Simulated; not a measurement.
# FeCuNi2S4, ωPBEh: a self-consistent calculation at fixed positions

Program: an electronic-structure code (development build), plane waves with its own PAW datasets. The cell is a known structure type with other elements put in, then strained and with its atoms displaced. It was generated, and needn't be a real material.

## Input

Lengths are in Å, energies in eV and positions fractional. Keys for the starting density, mixing and convergence are left out.

```yaml
crystal:
  lattice:
    - [-0.013272, 5.271155, 0.012485]
    - [5.282167, -0.013272, -0.019125]
    - [2.653231, 2.61668, -5.209045]
  atoms:
    - { symbol: Fe, position: [0.020856, 0.98718, 0.006654] }
    - { symbol: Cu, position: [0.49111, 0.481667, 0.005628] }
    - { symbol: Ni, position: [0.255545, 0.746469, 0.496848] }
    - { symbol: Ni, position: [0.745082, 0.236644, 0.490497] }
    - { symbol: S, position: [0.391235, 0.411957, 0.692399] }
    - { symbol: S, position: [0.639565, 0.105874, 0.273794] }
    - { symbol: S, position: [0.878994, 0.908571, 0.740082] }
    - { symbol: S, position: [0.106244, 0.596735, 0.289823] }
kpoints:
  mp_grid: { grid: [2, 2, 2], shift: [0, 0, 0] }
magnetization:
  spin_polarized: false
scf:
  occupations: { method: fermi_dirac }
hamiltonian:
  pseudopotentials: { kind: paw }
  xc: wpbeh
total_charge: 1
basis:
  ecutwfc: 420
```

## Result

The hybrid ran on the mesh above. Its free energy and density were then corrected to a 4×4×4 mesh, by adding the change that a PBE run showed between the two meshes.

- Free energy: -26400.6488 eV per cell, -3300.0811 eV per atom (its zero depends on the PAW datasets)
- Valence electrons: 94
- k-points at the start of the run: 8
- Spin: not polarised

Electrons near each atom are the smooth valence density's integral over a sphere (radii in Å: Fe 1.40, Cu 1.40, Ni 1.38, S 1.32). The spheres may overlap, only waves up to 11 Å⁻¹ are summed, and the values aren't ionic charges.

| Atom | Electrons |
|---|---|
| Fe 1 | 15.46 |
| Cu 2 | 18.40 |
| Ni 3 | 18.00 |
| Ni 4 | 18.16 |
| S 5 | 5.43 |
| S 6 | 5.47 |
| S 7 | 5.32 |
| S 8 | 5.38 |

Long-wave Fourier components of the smooth valence density, as its integral over the cell times exp(-iG·r), in electrons:

| h k l | d, Å | Re | Im |
|---|---|---|---|
| 0 0 1 | 5.206 | -4.82 | -2.57 |
| 0 1 1 | 4.724 | -3.80 | -0.24 |
| 1 0 0 | 4.712 | -3.93 | -1.76 |
| 0 1 0 | 4.697 | -2.38 | -0.90 |
| 1 0 1 | 4.694 | -0.91 | -2.20 |
| 1 -1 0 | 3.740 | -1.45 | 0.16 |
| 1 1 1 | 3.722 | -1.14 | -1.46 |
| 1 -1 -1 | 3.050 | 53.2 | -15.2 |
| 1 1 2 | 3.030 | 52.1 | -6.55 |
| 1 -1 1 | 3.026 | 52.7 | 5.08 |
| 1 1 0 | 3.025 | 53.5 | 13.4 |
| 0 1 2 | 2.910 | -2.80 | 0.14 |
| 1 0 -1 | 2.905 | -2.72 | -1.52 |
| 1 0 2 | 2.892 | -6.66 | -1.82 |

This state isn't known to be the ground state.
